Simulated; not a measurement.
# NdBPt3, a composed functional: a self-consistent calculation at fixed positions

Program: an electronic-structure code (development build), plane waves with its own PAW datasets. The cell is a known structure type with other elements put in, at an estimated volume. It was generated, and needn't be a real material.

## Input

Lengths are in Å, energies in eV and positions fractional. Keys for the starting density, mixing and convergence are left out.

```yaml
crystal:
  lattice:
    - [4.186312, 0.0, 0.0]
    - [0.0, 4.186312, 0.0]
    - [0.0, 0.0, 4.186312]
  atoms:
    - { symbol: Nd, position: [0.0, 0.0, 0.0] }
    - { symbol: B, position: [0.5, 0.5, 0.5] }
    - { symbol: Pt, position: [0.0, 0.5, 0.5] }
    - { symbol: Pt, position: [0.5, 0.0, 0.5] }
    - { symbol: Pt, position: [0.5, 0.5, 0.0] }
kpoints:
  mp_grid: { grid: [4, 4, 4], shift: [0.5, 0.5, 0.5] }
magnetization:
  spin_polarized: false
scf:
  occupations: { method: fermi_dirac }
  lower_state_search: "off"
hamiltonian:
  pseudopotentials: { kind: paw }
  xc: { exchange: slater, correlation: pbe }
basis:
  ecutwfc: 420
```

## Result

- Free energy: -43685.1702 eV per cell, -8737.0340 eV per atom (its zero depends on the PAW datasets)
- Energy extrapolated to zero smearing: -43684.8402 eV per cell
- Valence electrons: 71
- k-points at the start of the run: 4
- Spin: not polarised

Electrons near each atom are the smooth valence density's integral over a sphere (radii in Å: Nd 1.40, B 1.15, Pt 1.40). The spheres may overlap, only waves up to 11 Å⁻¹ are summed, and the values aren't ionic charges.

| Atom | Electrons |
|---|---|
| Nd 1 | 11.73 |
| B 2 | 3.63 |
| Pt 3 | 17.30 |
| Pt 4 | 17.30 |
| Pt 5 | 17.30 |

Long-wave Fourier components of the smooth valence density, as the integral over the cell of the density times exp(-iG·r), in electrons:

| h k l | d, Å | Re | Im |
|---|---|---|---|
| 0 0 1 | 4.186 | -6.49 | 0.00 |
| 0 1 0 | 4.186 | -6.49 | 0.00 |
| 1 0 0 | 4.186 | -6.49 | 0.00 |
| 0 1 1 | 2.960 | -3.01 | 0.00 |
| 0 1 -1 | 2.960 | -3.01 | 0.00 |
| 1 0 1 | 2.960 | -3.01 | 0.00 |
| 1 0 -1 | 2.960 | -3.01 | 0.00 |
| 1 1 0 | 2.960 | -3.01 | 0.00 |
| 1 -1 0 | 2.960 | -3.01 | 0.00 |
| 1 1 1 | 2.417 | 29.2 | 0.00 |
| 1 1 -1 | 2.417 | 29.2 | 0.00 |
| 1 -1 1 | 2.417 | 29.2 | 0.00 |
| 1 -1 -1 | 2.417 | 29.2 | 0.00 |
| 0 0 2 | 2.093 | 24.6 | 0.00 |

This state isn't known to be the ground state. Spin polarisation was switched off, and a magnetic state may lie much lower.
